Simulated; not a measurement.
# Ba2YO6Re, r2SCAN: a self-consistent calculation at fixed positions

Program: an electronic-structure code (development build), plane waves with its own PAW datasets. The cell is a slab in vacuum. It was generated, and needn't be a real material.

## Input

Lengths are in Å, energies in eV and positions fractional. Keys for the starting density, mixing and convergence are left out.

```yaml
crystal:
  lattice:
    - [5.906608, 0.0, 0.0]
    - [2.918835, 5.196438, 0.0]
    - [0.0, 0.0, 20.64450152]
  atoms:
    - { symbol: Ba, position: [0.439441, 0.469352, 0.5200655] }
    - { symbol: Ba, position: [0.824343, 0.802288, 0.42056848] }
    - { symbol: "Y", position: [0.812265, 0.82132, 0.58826809] }
    - { symbol: O, position: [0.449415, 0.966854, 0.53442927] }
    - { symbol: O, position: [0.249872, 0.350008, 0.41394826] }
    - { symbol: O, position: [0.78464, 0.312432, 0.41173191] }
    - { symbol: O, position: [0.00103, 0.928896, 0.52586707] }
    - { symbol: O, position: [0.967186, 0.418314, 0.53265959] }
    - { symbol: O, position: [0.300187, 0.785068, 0.41732123] }
    - { symbol: Re, position: [0.132535, 0.153568, 0.47437772] }
kpoints:
  mp_grid: { grid: [4, 4, 1], shift: [0.5, 0.0, 0.0] }
magnetization:
  spin_polarized: true
scf:
  occupations: { method: methfessel_paxton, width: 0.0819 }
hamiltonian:
  pseudopotentials: { kind: paw }
  xc: r2scan
efield:
  axis: 3
  dipole_correction: true
basis:
  ecutwfc: 500
```

## Result

- Free energy: -30084.6813 eV per cell, -3008.4681 eV per atom (its zero depends on the PAW datasets)
- Energy extrapolated to zero smearing: -30084.6806 eV per cell
- Valence electrons: 82
- k-points at the start of the run: 8
- Spin: collinear
- Total spin moment of the cell: about 2.0 μB

Electrons near each atom are the smooth valence density's integral over a sphere (radii in Å: Ba 1.40, Y 1.40, O 0.95, Re 1.40). The spheres may overlap, only waves up to 11 Å⁻¹ are summed, and the values aren't ionic charges. The spin moments are the program's own, from other spheres that don't overlap.

| Atom | Electrons | Spin moment, μB |
|---|---|---|
| Ba 1 | 7.38 | 0.01 |
| Ba 2 | 7.34 | 0.00 |
| Y 3 | 9.06 | 0.05 |
| O 4 | 5.68 | 0.02 |
| O 5 | 5.55 | 0.11 |
| O 6 | 5.47 | 0.06 |
| O 7 | 5.76 | 0.01 |
| O 8 | 5.76 | 0.01 |
| O 9 | 5.49 | -0.09 |
| Re 10 | 13.73 | 0.51 |

Long-wave Fourier components of the smooth valence density, as its integral over the cell times exp(-iG·r), in electrons:

| h k l | d, Å | Re | Im |
|---|---|---|---|
| 0 0 1 | 20.645 | -74.8 | -5.98 |
| 0 0 2 | 10.322 | 56.1 | 9.85 |
| 0 0 3 | 6.881 | -32.2 | -9.88 |
| 0 1 0 | 5.196 | 7.28 | -1.02 |
| 0 0 4 | 5.161 | 10.3 | 5.69 |
| 1 0 0 | 5.150 | 12.9 | -4.09 |
| 1 1 0 | 5.121 | -5.91 | -4.19 |
| 0 1 1 | 5.039 | -11.6 | 4.25 |
| 0 1 -1 | 5.039 | -2.32 | -0.33 |
| 1 0 1 | 4.997 | -16.6 | 4.35 |
| 1 0 -1 | 4.997 | -7.26 | 5.65 |
| 1 1 1 | 4.970 | 1.47 | 1.86 |
| 1 1 -1 | 4.970 | 8.77 | 8.20 |
| 0 1 2 | 4.641 | 14.1 | -7.89 |

This state isn't known to be the ground state.
